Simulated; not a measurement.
# Ag2AsKO4, HSE06: a self-consistent calculation at fixed positions

Program: an electronic-structure code (development build), plane waves with its own PAW datasets. The cell is strained, with displaced atoms. It was generated, and needn't be a real material.

## Input

Lengths are in Å, energies in eV and positions fractional. Keys for the starting density, mixing and convergence are left out.

```yaml
crystal:
  lattice:
    - [-2.885709, 2.743413, 3.373756]
    - [2.850499, -2.769881, 3.366468]
    - [2.965815, 2.849987, -3.39582]
  atoms:
    - { symbol: Ag, position: [0.237629, 0.747386, 0.496206] }
    - { symbol: Ag, position: [0.697279, 0.197206, 0.467863] }
    - { symbol: As, position: [0.024337, 0.962692, 0.991094] }
    - { symbol: K, position: [0.506422, 0.498101, 0.028327] }
    - { symbol: O, position: [0.048471, 0.694986, 0.002856] }
    - { symbol: O, position: [0.280735, 0.299778, 0.34754] }
    - { symbol: O, position: [0.734786, 0.07463, 0.047426] }
    - { symbol: O, position: [0.002769, 0.986874, 0.691648] }
kpoints:
  mp_grid: { grid: [3, 3, 3], shift: [0, 0, 0] }
magnetization:
  spin_polarized: false
scf:
  occupations: { method: fermi_dirac, width: 0.0704 }
hamiltonian:
  pseudopotentials: { kind: paw }
  xc: hse06
basis:
  ecutwfc: 420
```

## Result

The hybrid ran on the mesh above. Its free energy and density were then corrected to a 4×4×5 mesh, by adding the change that a PBE run showed between the two meshes.

- Free energy: -23847.5575 eV per cell, -2980.9447 eV per atom (its zero depends on the PAW datasets)
- Valence electrons: 86
- k-points at the start of the run: 14
- Spin: not polarised

Electrons near each atom are the smooth valence density's integral over a sphere (radii in Å: Ag 1.40, As 1.40, K 1.40, O 0.95). The spheres may overlap, only waves up to 11 Å⁻¹ are summed, and the values aren't ionic charges.

| Atom | Electrons |
|---|---|
| Ag 1 | 18.08 |
| Ag 2 | 18.10 |
| As 3 | 18.07 |
| K 4 | 7.90 |
| O 5 | 6.21 |
| O 6 | 5.83 |
| O 7 | 5.72 |
| O 8 | 5.92 |

Long-wave Fourier components of the smooth valence density, as its integral over the cell times exp(-iG·r), in electrons:

| h k l | d, Å | Re | Im |
|---|---|---|---|
| 1 0 -1 | 4.425 | 12.2 | -2.51 |
| 0 1 0 | 4.381 | 16.4 | 1.38 |
| 0 1 -1 | 4.320 | 10.0 | 1.23 |
| 1 0 0 | 4.287 | 10.0 | -3.90 |
| 0 0 1 | 4.088 | -6.74 | -4.92 |
| 1 -1 0 | 3.975 | -8.67 | -5.10 |
| 1 1 -1 | 3.370 | -10.7 | -5.72 |
| 1 -1 -1 | 2.907 | 27.2 | -6.80 |
| 1 -1 1 | 2.796 | 30.3 | 0.44 |
| 1 1 -2 | 2.617 | 34.2 | 18.0 |
| 1 1 0 | 2.584 | 35.0 | 18.7 |
| 2 0 -1 | 2.572 | 32.9 | -8.05 |
| 0 2 -1 | 2.569 | 32.8 | -3.52 |
| 1 0 -2 | 2.444 | 0.65 | 3.06 |

This state isn't known to be the ground state.
